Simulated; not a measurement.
# Hf4AuSi2Se8, a composed functional: a self-consistent calculation at fixed positions

Program: an electronic-structure code (development build), plane waves with its own PAW datasets. The cell is a stack of two films. It was generated, and needn't be a real material.

## Input

Lengths are in Å, energies in eV and positions fractional. Keys for the starting density, mixing and convergence are left out.

```yaml
crystal:
  lattice:
    - [7.999149, 0.062193, -0.231441]
    - [0.088057, -3.379331, -0.133789]
    - [-0.412757, 0.529915, 13.321308]
  atoms:
    - { symbol: Hf, position: [0.510462, 0.227564, 0.082868] }
    - { symbol: Hf, position: [0.850728, 0.892103, 0.088164] }
    - { symbol: Au, position: [0.187818, 0.531709, 0.087369] }
    - { symbol: Hf, position: [0.434899, 0.171687, 0.309493] }
    - { symbol: Hf, position: [0.042858, 0.86176, 0.706447] }
    - { symbol: Si, position: [0.273857, 0.747971, 0.854552] }
    - { symbol: Si, position: [0.197288, 0.27228, 0.455181] }
    - { symbol: Se, position: [0.686508, 0.485283, 0.283081] }
    - { symbol: Se, position: [0.757403, 0.477673, 0.686396] }
    - { symbol: Se, position: [0.52644, 0.61412, 0.451968] }
    - { symbol: Se, position: [0.930574, 0.415923, 0.85872] }
    - { symbol: Se, position: [0.181702, 0.772291, 0.239937] }
    - { symbol: Se, position: [0.28564, 0.233143, 0.644889] }
    - { symbol: Se, position: [0.967848, 0.898446, 0.491321] }
    - { symbol: Se, position: [0.487886, 0.104033, 0.881578] }
kpoints:
  mp_grid: { grid: [3, 5, 2], shift: [0.0, 0.0, 0.5] }
magnetization:
  spin_polarized: false
scf:
  occupations: { method: fermi_dirac, width: 0.0295 }
  lower_state_search: "off"
hamiltonian:
  pseudopotentials: { kind: paw }
  xc: { exchange: pbe, correlation: pbe }
basis:
  ecutwfc: 420
```

## Result

- Free energy: -121059.4906 eV per cell, -8070.6327 eV per atom (its zero depends on the PAW datasets)
- Energy extrapolated to zero smearing: -121059.4759 eV per cell
- Valence electrons: 259
- k-points at the start of the run: 15
- Spin: not polarised

Electrons near each atom are the smooth valence density's integral over a sphere (radii in Å: Hf 1.40, Au 1.40, Si 1.40, Se 1.40). The spheres may overlap, only waves up to 11 Å⁻¹ are summed, and the values aren't ionic charges.

| Atom | Electrons |
|---|---|
| Hf 1 | 23.89 |
| Hf 2 | 23.65 |
| Au 3 | 18.11 |
| Hf 4 | 24.34 |
| Hf 5 | 24.00 |
| Si 6 | 3.34 |
| Si 7 | 3.08 |
| Se 8 | 15.14 |
| Se 9 | 14.86 |
| Se 10 | 15.13 |
| Se 11 | 14.89 |
| Se 12 | 15.53 |
| Se 13 | 15.03 |
| Se 14 | 14.98 |
| Se 15 | 15.21 |

Long-wave Fourier components of the smooth valence density, as its integral over the cell times exp(-iG·r), in electrons:

| h k l | d, Å | Re | Im |
|---|---|---|---|
| 0 0 1 | 13.273 | 14.7 | -19.8 |
| 1 0 0 | 7.988 | -5.23 | -6.39 |
| 1 0 -1 | 7.027 | 1.88 | -36.8 |
| 1 0 1 | 6.675 | -6.12 | 51.1 |
| 0 0 2 | 6.636 | -22.2 | -30.0 |
| 1 0 -2 | 5.257 | -1.71 | 41.2 |
| 1 0 2 | 4.965 | -12.3 | -20.6 |
| 0 0 3 | 4.424 | 16.9 | -35.1 |
| 2 0 0 | 3.994 | 34.9 | 10.6 |
| 1 0 -3 | 3.969 | -32.5 | 8.58 |
| 2 0 -1 | 3.887 | 5.48 | -0.27 |
| 1 0 3 | 3.778 | -1.52 | -23.0 |
| 2 0 1 | 3.764 | -8.23 | 15.8 |
| 2 0 -2 | 3.513 | 34.2 | -24.7 |

This state isn't known to be the ground state.
